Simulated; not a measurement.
# Te2U2, PBE: a self-consistent calculation at fixed positions

Program: an electronic-structure code (development build), plane waves with its own PAW datasets. The cell matches entry 4031698 of the Crystallography Open Database, at 1.006 times its volume per atom.

## Input

Lengths are in Å, energies in eV and positions fractional. Keys for the starting density, mixing and convergence are left out.

```yaml
crystal:
  lattice:
    - [3.09112273, 6.18224547, 3.09112273]
    - [3.09112273, 0.0, 3.09112273]
    - [-3.09112273, 0.0, 3.09112273]
  atoms:
    - { symbol: Te, position: [0.0, 0.0, 0.0], spin: 0.0 }
    - { symbol: Te, position: [0.5, 0.0, 0.5], spin: 0.0 }
    - { symbol: U, position: [0.0, 0.5, 0.5], spin: 2.0 }
    - { symbol: U, position: [0.5, 0.5, 0.0], spin: 2.0 }
kpoints:
  mp_grid: { grid: [3, 5, 4], shift: [0.0, 0.0, 0.0] }
magnetization:
  spin_polarized: true
scf:
  occupations: { method: methfessel_paxton, width: 0.0723 }
hamiltonian:
  pseudopotentials: { kind: paw }
  xc: pbe
basis:
  ecutwfc: 420
```

## Result

- Free energy: -42142.6620 eV per cell, -10535.6655 eV per atom (its zero depends on the PAW datasets)
- Energy extrapolated to zero smearing: -42142.6631 eV per cell
- Valence electrons: 60
- k-points at the start of the run: 31 (the crystal's symmetry wasn't imposed)
- Spin: collinear
- Total spin moment of the cell: about 6.0 μB

Electrons near each atom are the smooth valence density's integral over a sphere (radii in Å: Te 1.40, U 1.40). The spheres may overlap, only waves up to 11 Å⁻¹ are summed, and the values aren't ionic charges. The spin moments are the program's own, from other spheres that don't overlap.

| Atom | Electrons | Spin moment, μB |
|---|---|---|
| Te 1 | 14.33 | -0.04 |
| Te 2 | 14.33 | -0.04 |
| U 3 | 10.94 | 2.55 |
| U 4 | 10.94 | 2.55 |

Long-wave Fourier components of the smooth valence density, as the integral over the cell of the density times exp(-iG·r), in electrons:

| h k l | d, Å | Re | Im |
|---|---|---|---|
| 0 1 0 | 3.569 | 7.44 | 0.00 |
| 1 0 1 | 3.569 | 7.44 | 0.00 |
| 1 0 -1 | 3.569 | 7.44 | 0.00 |
| 2 1 0 | 3.569 | 7.44 | 0.00 |
| 2 0 0 | 3.091 | 30.8 | 0.00 |
| 1 1 1 | 3.091 | 30.8 | 0.00 |
| 1 1 -1 | 3.091 | 30.8 | 0.00 |
| 1 -1 1 | 2.186 | 19.1 | 0.00 |
| 1 -1 -1 | 2.186 | 19.1 | 0.00 |
| 3 1 1 | 2.186 | 19.1 | 0.00 |
| 3 1 -1 | 2.186 | 19.1 | 0.00 |
| 0 0 2 | 2.186 | 19.1 | 0.00 |
| 2 2 0 | 2.186 | 19.1 | 0.00 |
| 2 -1 0 | 1.864 | 7.41 | 0.00 |

This state isn't known to be the ground state. An open f shell has many self-consistent states, and a run often ends in a higher one.
